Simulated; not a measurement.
# Si2Rh4Ce2, a composed functional: a self-consistent calculation at fixed positions

Program: an electronic-structure code (development build), plane waves with its own PAW datasets. The cell is strained, with displaced atoms. It was generated, and needn't be a real material.

## Input

Lengths are in Å, energies in eV and positions fractional. Keys for the starting density, mixing and convergence are left out.

```yaml
crystal:
  lattice:
    - [4.071489, 0.139754, -0.032523]
    - [1.72918, -8.433357, -0.085982]
    - [0.032733, -0.03199, -4.112184]
  atoms:
    - { symbol: Si, position: [0.381795, 0.349044, 0.772433] }
    - { symbol: Si, position: [0.678168, 0.656186, 0.206437] }
    - { symbol: Rh, position: [0.710622, 0.506605, 0.739878] }
    - { symbol: Rh, position: [0.20422, 0.494327, 0.168907] }
    - { symbol: Ce, position: [0.119886, 0.834304, 0.723528] }
    - { symbol: Ce, position: [0.845984, 0.192457, 0.273859] }
    - { symbol: Rh, position: [0.42212, 0.11922, 0.783491] }
    - { symbol: Rh, position: [0.584226, 0.937579, 0.304841] }
kpoints:
  mp_grid: { grid: [5, 2, 5], shift: [0.0, 0.0, 0.0] }
magnetization:
  spin_polarized: false
scf:
  occupations: { method: fermi_dirac }
  lower_state_search: "off"
hamiltonian:
  pseudopotentials: { kind: paw }
  xc: { exchange: { slater: 0.64, rpw86: 0.36 }, correlation: lda }
basis:
  ecutwfc: 420
```

## Result

- Free energy: -39700.9840 eV per cell, -4962.6230 eV per atom (its zero depends on the PAW datasets)
- Energy extrapolated to zero smearing: -39700.7889 eV per cell
- Valence electrons: 100
- k-points at the start of the run: 26
- Spin: not polarised

Electrons near each atom are the smooth valence density's integral over a sphere (radii in Å: Si 1.40, Rh 1.40, Ce 1.40). The spheres may overlap, only waves up to 11 Å⁻¹ are summed, and the values aren't ionic charges.

| Atom | Electrons |
|---|---|
| Si 1 | 5.38 |
| Si 2 | 3.81 |
| Rh 3 | 16.69 |
| Rh 4 | 16.61 |
| Ce 5 | 9.41 |
| Ce 6 | 9.54 |
| Rh 7 | 16.89 |
| Rh 8 | 16.61 |

Long-wave Fourier components of the smooth valence density, as its integral over the cell times exp(-iG·r), in electrons:

| h k l | d, Å | Re | Im |
|---|---|---|---|
| 0 1 0 | 8.487 | -0.40 | -5.40 |
| 0 2 0 | 4.243 | 26.6 | -2.50 |
| 0 0 1 | 4.111 | 2.57 | 2.20 |
| 1 0 0 | 4.016 | -15.9 | 2.01 |
| 1 1 0 | 3.890 | -15.1 | 5.28 |
| 0 1 1 | 3.725 | -4.91 | -6.16 |
| 0 1 -1 | 3.676 | -12.3 | -0.79 |
| 1 -1 0 | 3.417 | -12.0 | -3.02 |
| 1 2 0 | 3.195 | -10.6 | 6.63 |
| 0 2 1 | 2.978 | 13.1 | -8.57 |
| 0 2 -1 | 2.928 | -7.49 | -0.78 |
| 1 0 1 | 2.891 | 0.54 | -13.6 |
| 1 0 -1 | 2.855 | 2.83 | -2.83 |
| 1 1 1 | 2.854 | 11.6 | 10.5 |

This state isn't known to be the ground state.
